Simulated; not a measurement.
# OEu4, a composed functional: a self-consistent calculation at fixed positions

Program: an electronic-structure code (development build), plane waves with its own PAW datasets. The system is an isolated atom, molecule or cluster in a periodic box.

## Input

Lengths are in Å, energies in eV and positions fractional. Keys for the starting density, mixing and convergence are left out.

```yaml
crystal:
  lattice:
    - [15.554934, 0.0, 0.0]
    - [0.0, 15.554934, 0.0]
    - [0.0, 0.0, 15.554934]
  atoms:
    - { symbol: O, position: [0.5, 0.5, 0.5] }
    - { symbol: Eu, position: [0.5, 0.667310804, 0.5] }
    - { symbol: Eu, position: [0.332689196, 0.5, 0.5] }
    - { symbol: Eu, position: [0.5, 0.5, 0.667310804] }
    - { symbol: Eu, position: [0.5, 0.5, 0.332689196] }
kpoints:
  mp_grid: { grid: [1, 1, 1], shift: [0.0, 0.0, 0.0] }
magnetization:
  spin_polarized: false
scf:
  occupations: { method: methfessel_paxton, width: 0.0996 }
  lower_state_search: standard
hamiltonian:
  pseudopotentials: { kind: paw }
  xc: { exchange: r2scan, correlation: pbe }
basis:
  ecutwfc: 500
```

## Result

- Free energy: -35647.4238 eV per cell, -7129.4848 eV per atom (its zero depends on the PAW datasets)
- Energy extrapolated to zero smearing: -35647.4147 eV per cell
- Valence electrons: 74
- k-points at the start of the run: 1
- Spin: not polarised

Electrons near each atom are the smooth valence density's integral over a sphere (radii in Å: O 0.95, Eu 1.40). The spheres may overlap, only waves up to 11 Å⁻¹ are summed, and the values aren't ionic charges.

| Atom | Electrons |
|---|---|
| O 1 | 5.57 |
| Eu 2 | 14.65 |
| Eu 3 | 14.65 |
| Eu 4 | 14.65 |
| Eu 5 | 14.65 |

Long-wave Fourier components of the smooth valence density, as its integral over the cell times exp(-iG·r), in electrons:

| h k l | d, Å | Re | Im |
|---|---|---|---|
| 0 0 1 | 15.555 | -55.3 | 0.00 |
| 0 1 0 | 15.555 | -63.7 | 14.4 |
| 1 0 0 | 15.555 | -63.7 | -14.4 |
| 0 1 1 | 10.999 | 45.9 | -13.9 |
| 0 1 -1 | 10.999 | 45.9 | -13.9 |
| 1 0 1 | 10.999 | 45.9 | 13.9 |
| 1 0 -1 | 10.999 | 45.9 | 13.9 |
| 1 1 0 | 10.999 | 53.9 | 0.00 |
| 1 -1 0 | 10.999 | 54.0 | 28.0 |
| 1 1 1 | 8.981 | -37.1 | 0.00 |
| 1 1 -1 | 8.981 | -37.1 | 0.00 |
| 1 -1 1 | 8.981 | -37.0 | -27.1 |
| 1 -1 -1 | 8.981 | -37.0 | -27.1 |
| 0 0 2 | 7.777 | 20.5 | 0.00 |

This state isn't known to be the ground state.
